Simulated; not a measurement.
# Ag2Br2, a composed functional: a self-consistent calculation at fixed positions

Program: an electronic-structure code (development build), plane waves with its own PAW datasets. The cell is strained, with displaced atoms. It was generated, and needn't be a real material.

## Input

Lengths are in Å, energies in eV and positions fractional. Keys for the starting density, mixing and convergence are left out.

```yaml
crystal:
  lattice:
    - [-2.959693, -0.002932, 2.974009]
    - [2.911131, -0.015609, 2.925448]
    - [-0.012677, 5.731015, -0.01854]
  atoms:
    - { symbol: Ag, position: [0.998978, 0.009645, 0.979429] }
    - { symbol: Ag, position: [0.497953, 0.535772, 0.554766] }
    - { symbol: Br, position: [0.075727, 0.027492, 0.508846] }
    - { symbol: Br, position: [0.52668, 0.503412, 0.990201] }
kpoints:
  mp_grid: { grid: [3, 3, 2], shift: [0, 0, 0] }
magnetization:
  spin_polarized: false
scf:
  occupations: { method: fermi_dirac }
hamiltonian:
  pseudopotentials: { kind: paw }
  xc:
    exchange: pbe
    correlation: pbe
    exx: [{ coeff: 0.239, omega: 1.012 }, { coeff: 0.073 }]
basis:
  ecutwfc: 420
```

## Result

The hybrid ran on the mesh above. Its free energy and density were then corrected to a 4×4×3 mesh, by adding the change that a PBE run showed between the two meshes.

- Free energy: -20757.1137 eV per cell, -5189.2784 eV per atom (its zero depends on the PAW datasets)
- Valence electrons: 52
- k-points at the start of the run: 10
- Spin: not polarised

Electrons near each atom are the smooth valence density's integral over a sphere (radii in Å: Ag 1.40, Br 1.40). The spheres may overlap, only waves up to 11 Å⁻¹ are summed, and the values aren't ionic charges.

| Atom | Electrons |
|---|---|
| Ag 1 | 17.87 |
| Ag 2 | 17.97 |
| Br 3 | 6.11 |
| Br 4 | 6.13 |

Long-wave Fourier components of the smooth valence density, as its integral over the cell times exp(-iG·r), in electrons:

| h k l | d, Å | Re | Im |
|---|---|---|---|
| 0 0 1 | 5.731 | 0.83 | 8.47 |
| 1 0 0 | 4.196 | -0.43 | -1.41 |
| 0 1 0 | 4.127 | 0.30 | 1.79 |
| 1 0 -1 | 3.388 | 19.8 | 5.36 |
| 1 0 1 | 3.383 | 20.1 | -0.46 |
| 0 1 -1 | 3.361 | 20.1 | -0.26 |
| 0 1 1 | 3.337 | 18.3 | -5.76 |
| 1 1 0 | 2.949 | 29.6 | -5.47 |
| 1 -1 0 | 2.935 | 29.9 | 2.59 |
| 0 0 2 | 2.865 | 26.5 | -4.64 |
| 1 1 -1 | 2.629 | 0.20 | -2.98 |
| 1 -1 1 | 2.617 | -0.02 | 4.02 |
| 1 1 1 | 2.616 | 2.18 | 7.97 |
| 1 -1 -1 | 2.608 | 1.88 | -6.91 |

This state isn't known to be the ground state.
